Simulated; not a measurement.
# CrFe, PBEsol: a self-consistent calculation at fixed positions

Program: an electronic-structure code (development build), plane waves with its own PAW datasets. The cell is a known structure type with other elements put in, at an estimated volume. It was generated, and needn't be a real material.

## Input

Lengths are in Å, energies in eV and positions fractional. Keys for the starting density, mixing and convergence are left out.

```yaml
crystal:
  lattice:
    - [2.78303028, 0.0, 0.0]
    - [0.0, 2.78303028, 0.0]
    - [0.0, 0.0, 2.78303028]
  atoms:
    - { symbol: Cr, position: [0.0, 0.0, 0.0], spin: 2.52, spin_axis: [-0.69108, 0.33601, 0.63992] }
    - { symbol: Fe, position: [0.5, 0.5, 0.5], spin: 3.35, spin_axis: [-0.87298, -0.23476, -0.42753] }
kpoints:
  mp_grid: { grid: [6, 6, 6], shift: [0.0, 0.0, 0.0] }
magnetization:
  noncollinear: true
  spin_orbit: false
scf:
  occupations: { method: fermi_dirac }
hamiltonian:
  pseudopotentials: { kind: paw }
  xc: pbesol
basis:
  ecutwfc: 420
```

## Result

The moments were held by a constraint that the input above leaves out: spin_locking {"lock_directions": true}.

- Free energy: -7797.7419 eV per cell, -3898.8710 eV per atom (its zero depends on the PAW datasets)
- Energy extrapolated to zero smearing: -7797.6871 eV per cell
- Valence electrons: 30
- k-points at the start of the run: 20
- Spin: spinor wavefunctions
- Total spin moment of the cell: about (-1.4, -0.2, -0.4) μB

Electrons near each atom are the smooth valence density's integral over a sphere (radii in Å: Cr 1.40, Fe 1.40). The spheres may overlap, only waves up to 11 Å⁻¹ are summed, and the values aren't ionic charges. The spin moments are the program's own, under a smooth weight round each atom that overlaps its neighbours', so an atom can show some of a neighbour's spin and they needn't add up to the total.

| Atom | Electrons | Spin moment (x, y, z), μB |
|---|---|---|
| Cr 1 | 14.05 | -0.24, 0.09, 0.18 |
| Fe 2 | 16.39 | -1.19, -0.31, -0.56 |

Long-wave Fourier components of the smooth valence density, as the integral over the cell of the density times exp(-iG·r), in electrons:

| h k l | d, Å | Re | Im |
|---|---|---|---|
| 0 0 1 | 2.783 | -2.04 | 0.00 |
| 0 1 0 | 2.783 | -2.04 | 0.00 |
| 1 0 0 | 2.783 | -2.04 | 0.00 |
| 0 1 1 | 1.968 | 14.6 | 0.00 |
| 0 1 -1 | 1.968 | 14.6 | 0.00 |
| 1 0 1 | 1.968 | 14.6 | 0.00 |
| 1 0 -1 | 1.968 | 14.6 | 0.00 |
| 1 1 0 | 1.968 | 14.6 | 0.00 |
| 1 -1 0 | 1.968 | 14.6 | 0.00 |
| 1 1 1 | 1.607 | -1.53 | 0.00 |
| 1 1 -1 | 1.607 | -1.53 | 0.00 |
| 1 -1 1 | 1.607 | -1.53 | 0.00 |
| 1 -1 -1 | 1.607 | -1.53 | 0.00 |
| 0 0 2 | 1.391 | 9.08 | 0.00 |
